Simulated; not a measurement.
# In4Ge8Pr8, PBE: a self-consistent calculation at fixed positions

Program: an electronic-structure code (development build), plane waves with its own PAW datasets. The cell is a crystal's, with a point defect. It was generated, and needn't be a real material.

## Input

Lengths are in Å, energies in eV and positions fractional. Keys for the starting density, mixing and convergence are left out.

```yaml
crystal:
  lattice:
    - [7.486767, -0.027919, -0.020532]
    - [-0.027919, 7.523914, -0.05254]
    - [-0.023699, -0.060645, 8.603311]
  atoms:
    - { symbol: In, position: [0.999504, 0.999562, 0.997019] }
    - { symbol: In, position: [0.996227, 0.00611, 0.504609] }
    - { symbol: Ge, position: [0.497675, 0.490238, 0.001085] }
    - { symbol: In, position: [0.501586, 0.508576, 0.501528] }
    - { symbol: Ge, position: [0.379536, 0.88091, 0.000996] }
    - { symbol: In, position: [0.382197, 0.884477, 0.503826] }
    - { symbol: Ge, position: [0.125831, 0.391176, 0.008651] }
    - { symbol: Ge, position: [0.11037, 0.391997, 0.499051] }
    - { symbol: Ge, position: [0.626088, 0.122267, 0.99879] }
    - { symbol: Ge, position: [0.620912, 0.111653, 0.490376] }
    - { symbol: Ge, position: [0.880698, 0.615994, 0.003658] }
    - { symbol: Ge, position: [0.882234, 0.619294, 0.497981] }
    - { symbol: Pr, position: [0.185901, 0.671859, 0.249256] }
    - { symbol: Pr, position: [0.183481, 0.684141, 0.745293] }
    - { symbol: Pr, position: [0.317598, 0.1717, 0.244329] }
    - { symbol: Pr, position: [0.323309, 0.188815, 0.743865] }
    - { symbol: Pr, position: [0.82416, 0.310826, 0.248398] }
    - { symbol: Pr, position: [0.815651, 0.308339, 0.750365] }
    - { symbol: Pr, position: [0.681196, 0.823823, 0.255154] }
    - { symbol: Pr, position: [0.684218, 0.822334, 0.751371] }
kpoints:
  mp_grid: { grid: [3, 3, 2], shift: [0.5, 0.0, 0.0] }
magnetization:
  spin_polarized: false
scf:
  occupations: { method: fermi_dirac }
  lower_state_search: "off"
hamiltonian:
  pseudopotentials: { kind: paw }
  xc: pbe
basis:
  ecutwfc: 420
```

## Result

- Free energy: -112235.9240 eV per cell, -5611.7962 eV per atom (its zero depends on the PAW datasets)
- Energy extrapolated to zero smearing: -112234.1732 eV per cell
- Valence electrons: 268
- k-points at the start of the run: 10
- Spin: not polarised

Electrons near each atom are the smooth valence density's integral over a sphere (radii in Å: In 1.40, Ge 1.40, Pr 1.40). The spheres may overlap, only waves up to 11 Å⁻¹ are summed, and the values aren't ionic charges.

| Atom | Electrons |
|---|---|
| In 1 | 11.46 |
| In 2 | 11.47 |
| Ge 3 | 12.64 |
| In 4 | 11.47 |
| Ge 5 | 13.02 |
| In 6 | 11.87 |
| Ge 7 | 13.04 |
| Ge 8 | 13.07 |
| Ge 9 | 13.06 |
| Ge 10 | 13.14 |
| Ge 11 | 13.01 |
| Ge 12 | 13.07 |
| Pr 13 | 10.45 |
| Pr 14 | 10.45 |
| Pr 15 | 10.44 |
| Pr 16 | 10.44 |
| Pr 17 | 10.45 |
| Pr 18 | 10.43 |
| Pr 19 | 10.46 |
| Pr 20 | 10.47 |

Long-wave Fourier components of the smooth valence density, as its integral over the cell times exp(-iG·r), in electrons:

| h k l | d, Å | Re | Im |
|---|---|---|---|
| 0 0 1 | 8.603 | 2.00 | -1.17 |
| 0 1 0 | 7.523 | -1.66 | -1.12 |
| 1 0 0 | 7.487 | -0.01 | 1.62 |
| 0 1 -1 | 5.703 | -0.63 | -1.93 |
| 1 0 -1 | 5.663 | -2.78 | -1.49 |
| 1 0 1 | 5.632 | -3.16 | -2.54 |
| 0 1 1 | 5.624 | -1.81 | -0.25 |
| 1 -1 0 | 5.327 | -23.0 | 3.21 |
| 1 1 0 | 5.287 | -20.8 | 4.46 |
| 1 -1 1 | 4.541 | 2.18 | -0.27 |
| 1 1 -1 | 4.532 | 3.86 | -1.99 |
| 1 -1 -1 | 4.517 | -0.22 | -3.61 |
| 1 1 1 | 4.477 | 2.82 | 3.01 |
| 0 0 2 | 4.301 | 63.9 | -2.21 |

This state isn't known to be the ground state.
